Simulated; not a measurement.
# Lu4O20B4Ge2Zn2Li4, r2SCAN: a self-consistent calculation at fixed positions

Program: an electronic-structure code (development build), plane waves with its own PAW datasets. The cell is a stack of two films. It was generated, and needn't be a real material.

## Input

Lengths are in Å, energies in eV and positions fractional. Keys for the starting density, mixing and convergence are left out.

```yaml
crystal:
  lattice:
    - [4.968437, 0.016619, 0.063269]
    - [-0.019177, -5.715507, -0.019224]
    - [0.186505, 0.049117, 14.128897]
  atoms:
    - { symbol: Lu, position: [0.200223, 0.033546, 0.178415] }
    - { symbol: Lu, position: [0.705446, 0.35699, 0.449516] }
    - { symbol: Lu, position: [0.701906, 0.530049, 0.177511] }
    - { symbol: Lu, position: [0.200042, 0.857436, 0.452767] }
    - { symbol: O, position: [0.070033, 0.711073, 0.114156] }
    - { symbol: O, position: [0.581127, 0.030125, 0.391404] }
    - { symbol: O, position: [0.58127, 0.853497, 0.240056] }
    - { symbol: O, position: [0.079477, 0.176122, 0.515402] }
    - { symbol: O, position: [0.505842, 0.628835, 0.033233] }
    - { symbol: O, position: [0.990089, 0.944227, 0.31195] }
    - { symbol: O, position: [0.349061, 0.353991, 0.238073] }
    - { symbol: O, position: [0.838849, 0.669535, 0.513875] }
    - { symbol: O, position: [0.851233, 0.220692, 0.115909] }
    - { symbol: O, position: [0.349197, 0.5351, 0.388281] }
    - { symbol: O, position: [0.44204, 0.12336, 0.036902] }
    - { symbol: O, position: [0.921088, 0.447218, 0.316438] }
    - { symbol: B, position: [0.208235, 0.624576, 0.038954] }
    - { symbol: B, position: [0.705978, 0.941352, 0.316628] }
    - { symbol: B, position: [0.703605, 0.118928, 0.03643] }
    - { symbol: B, position: [0.206482, 0.448406, 0.312851] }
    - { symbol: Ge, position: [0.256369, 0.264612, 0.82007] }
    - { symbol: Ge, position: [0.761283, 0.880323, 0.614876] }
    - { symbol: O, position: [0.649716, 0.275259, 0.814174] }
    - { symbol: O, position: [0.146582, 0.890574, 0.615028] }
    - { symbol: O, position: [0.156744, 0.417965, 0.731361] }
    - { symbol: O, position: [0.647827, 0.743897, 0.696167] }
    - { symbol: O, position: [0.164435, 0.410584, 0.904986] }
    - { symbol: O, position: [0.65742, 0.741044, 0.935593] }
    - { symbol: Zn, position: [0.257986, 0.265234, 0.612614] }
    - { symbol: Zn, position: [0.763109, 0.898499, 0.816677] }
    - { symbol: Li, position: [0.764575, 0.405618, 0.724292] }
    - { symbol: Li, position: [0.27779, 0.748049, 0.71009] }
    - { symbol: Li, position: [0.76825, 0.416071, 0.919125] }
    - { symbol: Li, position: [0.273175, 0.744258, 0.923429] }
    - { symbol: O, position: [0.702115, 0.23862, 0.606193] }
    - { symbol: O, position: [0.196733, 0.925309, 0.820515] }
kpoints:
  mp_grid: { grid: [4, 3, 2], shift: [0.5, 0.5, 0.0] }
magnetization:
  spin_polarized: false
scf:
  occupations: { method: fermi_dirac }
  lower_state_search: "off"
hamiltonian:
  pseudopotentials: { kind: paw }
  xc: r2scan
basis:
  ecutwfc: 500
```

## Result

- Free energy: -87072.5889 eV per cell, -2418.6830 eV per atom (its zero depends on the PAW datasets)
- Energy extrapolated to zero smearing: -87072.4901 eV per cell
- Valence electrons: 296
- k-points at the start of the run: 12
- Spin: not polarised

Electrons near each atom are the smooth valence density's integral over a sphere (radii in Å: Lu 1.40, O 0.95, B 1.15, Ge 1.40, Zn 1.40, Li 1.40). The spheres may overlap, only waves up to 11 Å⁻¹ are summed, and the values aren't ionic charges.

| Atom | Electrons |
|---|---|
| Lu 1 | 23.02 |
| Lu 2 | 23.12 |
| Lu 3 | 23.10 |
| Lu 4 | 23.10 |
| O 5 | 5.94 |
| O 6 | 6.03 |
| O 7 | 5.98 |
| O 8 | 5.85 |
| O 9 | 5.76 |
| O 10 | 5.91 |
| O 11 | 5.99 |
| O 12 | 5.77 |
| O 13 | 5.86 |
| O 14 | 5.95 |
| O 15 | 5.88 |
| O 16 | 5.90 |
| B 17 | 4.00 |
| B 18 | 5.58 |
| B 19 | 4.15 |
| B 20 | 5.17 |
| Ge 21 | 15.66 |
| Ge 22 | 14.96 |
| O 23 | 5.76 |
| O 24 | 5.77 |
| O 25 | 5.92 |
| O 26 | 6.08 |
| O 27 | 5.98 |
| O 28 | 5.60 |
| Zn 29 | 12.05 |
| Zn 30 | 11.37 |
| Li 31 | 4.85 |
| Li 32 | 4.60 |
| Li 33 | 3.80 |
| Li 34 | 4.11 |
| O 35 | 5.62 |
| O 36 | 5.68 |

Long-wave Fourier components of the smooth valence density, as its integral over the cell times exp(-iG·r), in electrons:

| h k l | d, Å | Re | Im |
|---|---|---|---|
| 0 0 1 | 14.125 | -27.5 | -21.1 |
| 0 0 2 | 7.063 | -7.54 | -9.71 |
| 0 1 0 | 5.715 | 9.25 | -5.60 |
| 0 1 -1 | 5.311 | -15.1 | -6.60 |
| 0 1 1 | 5.286 | -4.60 | 9.60 |
| 1 0 0 | 4.967 | 0.93 | 1.69 |
| 1 0 1 | 4.724 | -9.95 | -4.24 |
| 0 0 3 | 4.708 | -57.9 | -11.5 |
| 1 0 -1 | 4.648 | -15.1 | -7.12 |
| 0 1 -2 | 4.457 | -5.05 | 13.5 |
| 0 1 2 | 4.428 | 1.54 | -2.68 |
| 1 0 2 | 4.113 | 5.11 | -1.64 |
| 1 0 -2 | 4.014 | -7.67 | 8.29 |
| 1 -1 0 | 3.761 | 23.2 | -41.1 |

This state isn't known to be the ground state.
